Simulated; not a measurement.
# Sn6Hf10, PBE: a self-consistent calculation at fixed positions

Program: an electronic-structure code (development build), plane waves with its own PAW datasets. The cell is strained, with displaced atoms. It was generated, and needn't be a real material.

## Input

Lengths are in Å, energies in eV and positions fractional. Keys for the starting density, mixing and convergence are left out.

```yaml
crystal:
  lattice:
    - [8.512711, -0.049468, -0.121397]
    - [-4.299196, 7.212226, -0.05342]
    - [-0.083149, -0.090256, 5.626919]
  atoms:
    - { symbol: Sn, position: [0.571531, 0.998368, 0.206539] }
    - { symbol: Sn, position: [0.617483, 0.623272, 0.768549] }
    - { symbol: Sn, position: [0.001729, 0.633356, 0.243955] }
    - { symbol: Sn, position: [0.397356, 0.007043, 0.81809] }
    - { symbol: Sn, position: [0.421374, 0.373579, 0.240846] }
    - { symbol: Sn, position: [0.033446, 0.393512, 0.70903] }
    - { symbol: Hf, position: [0.343112, 0.689851, 0.015916] }
    - { symbol: Hf, position: [0.668426, 0.365649, 0.456724] }
    - { symbol: Hf, position: [0.621946, 0.321137, 0.992051] }
    - { symbol: Hf, position: [0.298532, 0.666505, 0.490763] }
    - { symbol: Hf, position: [0.209009, 0.037082, 0.279642] }
    - { symbol: Hf, position: [0.202329, 0.214417, 0.716245] }
    - { symbol: Hf, position: [0.990892, 0.234683, 0.232621] }
    - { symbol: Hf, position: [0.786326, 0.033365, 0.762939] }
    - { symbol: Hf, position: [0.75613, 0.731391, 0.225072] }
    - { symbol: Hf, position: [0.005591, 0.791703, 0.766173] }
kpoints:
  mp_grid: { grid: [3, 3, 3], shift: [0.0, 0.5, 0.5] }
magnetization:
  spin_polarized: false
scf:
  occupations: { method: fermi_dirac }
  lower_state_search: "off"
hamiltonian:
  pseudopotentials: { kind: paw }
  xc: pbe
basis:
  ecutwfc: 420
```

## Result

- Free energy: -193354.3378 eV per cell, -12084.6461 eV per atom (its zero depends on the PAW datasets)
- Energy extrapolated to zero smearing: -193354.1334 eV per cell
- Valence electrons: 344
- k-points at the start of the run: 14
- Spin: not polarised

Electrons near each atom are the smooth valence density's integral over a sphere (radii in Å: Sn 1.40, Hf 1.40). The spheres may overlap, only waves up to 11 Å⁻¹ are summed, and the values aren't ionic charges.

| Atom | Electrons |
|---|---|
| Sn 1 | 12.70 |
| Sn 2 | 12.58 |
| Sn 3 | 12.67 |
| Sn 4 | 12.77 |
| Sn 5 | 12.98 |
| Sn 6 | 12.74 |
| Hf 7 | 24.30 |
| Hf 8 | 24.32 |
| Hf 9 | 24.53 |
| Hf 10 | 24.18 |
| Hf 11 | 24.12 |
| Hf 12 | 24.07 |
| Hf 13 | 23.85 |
| Hf 14 | 23.93 |
| Hf 15 | 24.04 |
| Hf 16 | 23.91 |

Long-wave Fourier components of the smooth valence density, as its integral over the cell times exp(-iG·r), in electrons:

| h k l | d, Å | Re | Im |
|---|---|---|---|
| 1 -1 0 | 7.362 | 7.55 | -11.9 |
| 1 0 0 | 7.282 | 1.08 | -5.96 |
| 0 1 0 | 7.184 | -0.29 | -6.38 |
| 0 0 1 | 5.623 | 9.49 | -9.56 |
| 1 0 -1 | 4.543 | -21.4 | 1.43 |
| 0 1 -1 | 4.499 | 13.5 | -6.35 |
| 1 -1 -1 | 4.488 | 10.2 | 0.55 |
| 1 -1 1 | 4.450 | -16.1 | 2.20 |
| 1 0 1 | 4.364 | -14.3 | 23.2 |
| 0 1 1 | 4.360 | 11.1 | 21.6 |
| 2 -1 0 | 4.255 | 37.6 | 23.6 |
| 1 -2 0 | 4.196 | 19.4 | 17.8 |
| 1 1 0 | 4.152 | 29.9 | -10.2 |
| 2 -2 0 | 3.681 | -46.8 | -42.7 |

This state isn't known to be the ground state.
